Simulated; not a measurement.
# Cu7NiSi4Zr6, r2SCAN: a self-consistent calculation at fixed positions

Program: an electronic-structure code (development build), plane waves with its own PAW datasets. The cell is a crystal's, with a point defect. It was generated, and needn't be a real material.

## Input

Lengths are in Å, energies in eV and positions fractional. Keys for the starting density, mixing and convergence are left out.

```yaml
crystal:
  lattice:
    - [3.216107, 5.384382, -0.087861]
    - [-3.125495, 5.268698, 3.909025]
    - [3.1584, -5.414433, 4.137429]
  atoms:
    - { symbol: Cu, position: [0.006747, 0.239936, 0.234143] }
    - { symbol: Cu, position: [0.989266, 0.727836, 0.740728] }
    - { symbol: Cu, position: [0.266177, 0.866199, 0.11251] }
    - { symbol: Cu, position: [0.246877, 0.392773, 0.606905] }
    - { symbol: Cu, position: [0.775523, 0.990549, 0.00523] }
    - { symbol: Cu, position: [0.74442, 0.485059, 0.472122] }
    - { symbol: Cu, position: [0.997239, 0.614588, 0.377937] }
    - { symbol: Ni, position: [0.003096, 0.125372, 0.89847] }
    - { symbol: Si, position: [0.314575, 0.659179, 0.305746] }
    - { symbol: Si, position: [0.321069, 0.162298, 0.837898] }
    - { symbol: Si, position: [0.666064, 0.824789, 0.143064] }
    - { symbol: Si, position: [0.676476, 0.317399, 0.652259] }
    - { symbol: Zr, position: [0.597309, 0.449503, 0.041908] }
    - { symbol: Zr, position: [0.608348, 0.973124, 0.548603] }
    - { symbol: Zr, position: [0.408753, 0.247203, 0.243397] }
    - { symbol: Zr, position: [0.40569, 0.773082, 0.744802] }
    - { symbol: Zr, position: [0.019732, 0.029162, 0.480234] }
    - { symbol: Zr, position: [0.017581, 0.567286, 0.977827] }
kpoints:
  mp_grid: { grid: [3, 3, 3], shift: [0.0, 0.5, 0.0] }
magnetization:
  spin_polarized: false
scf:
  occupations: { method: gaussian, width: 0.2379 }
  lower_state_search: "off"
hamiltonian:
  pseudopotentials: { kind: paw }
  xc: r2scan
basis:
  ecutwfc: 500
```

## Result

- Free energy: -79998.3163 eV per cell, -4444.3509 eV per atom (its zero depends on the PAW datasets)
- Energy extrapolated to zero smearing: -79998.2183 eV per cell
- Valence electrons: 239
- k-points at the start of the run: 14
- Spin: not polarised

Electrons near each atom are the smooth valence density's integral over a sphere (radii in Å: Cu 1.40, Ni 1.38, Si 1.40, Zr 1.40). The spheres may overlap, only waves up to 11 Å⁻¹ are summed, and the values aren't ionic charges.

| Atom | Electrons |
|---|---|
| Cu 1 | 19.02 |
| Cu 2 | 18.96 |
| Cu 3 | 18.95 |
| Cu 4 | 18.77 |
| Cu 5 | 18.93 |
| Cu 6 | 18.82 |
| Cu 7 | 18.92 |
| Ni 8 | 17.92 |
| Si 9 | 3.85 |
| Si 10 | 3.78 |
| Si 11 | 3.81 |
| Si 12 | 3.74 |
| Zr 13 | 10.06 |
| Zr 14 | 10.10 |
| Zr 15 | 10.14 |
| Zr 16 | 10.07 |
| Zr 17 | 10.11 |
| Zr 18 | 10.21 |

Long-wave Fourier components of the smooth valence density, as its integral over the cell times exp(-iG·r), in electrons:

| h k l | d, Å | Re | Im |
|---|---|---|---|
| 0 0 1 | 6.547 | 2.22 | -6.06 |
| 0 1 0 | 6.386 | -2.06 | 1.85 |
| 1 0 0 | 5.502 | 52.4 | -1.16 |
| 0 1 -1 | 5.435 | 57.5 | -1.56 |
| 1 1 -1 | 5.360 | 54.5 | -4.52 |
| 1 0 -1 | 5.012 | 1.18 | -0.08 |
| 1 1 0 | 4.877 | -0.07 | 2.72 |
| 0 1 1 | 4.021 | 25.0 | 4.70 |
| 1 0 1 | 3.703 | 3.23 | -1.39 |
| 1 -1 0 | 3.699 | -2.55 | -0.35 |
| 1 1 -2 | 3.670 | 3.99 | 4.32 |
| 1 2 -1 | 3.561 | -10.5 | -1.66 |
| 0 1 -2 | 3.336 | 2.90 | 3.92 |
| 1 0 -2 | 3.275 | 17.7 | 1.12 |

This state isn't known to be the ground state.
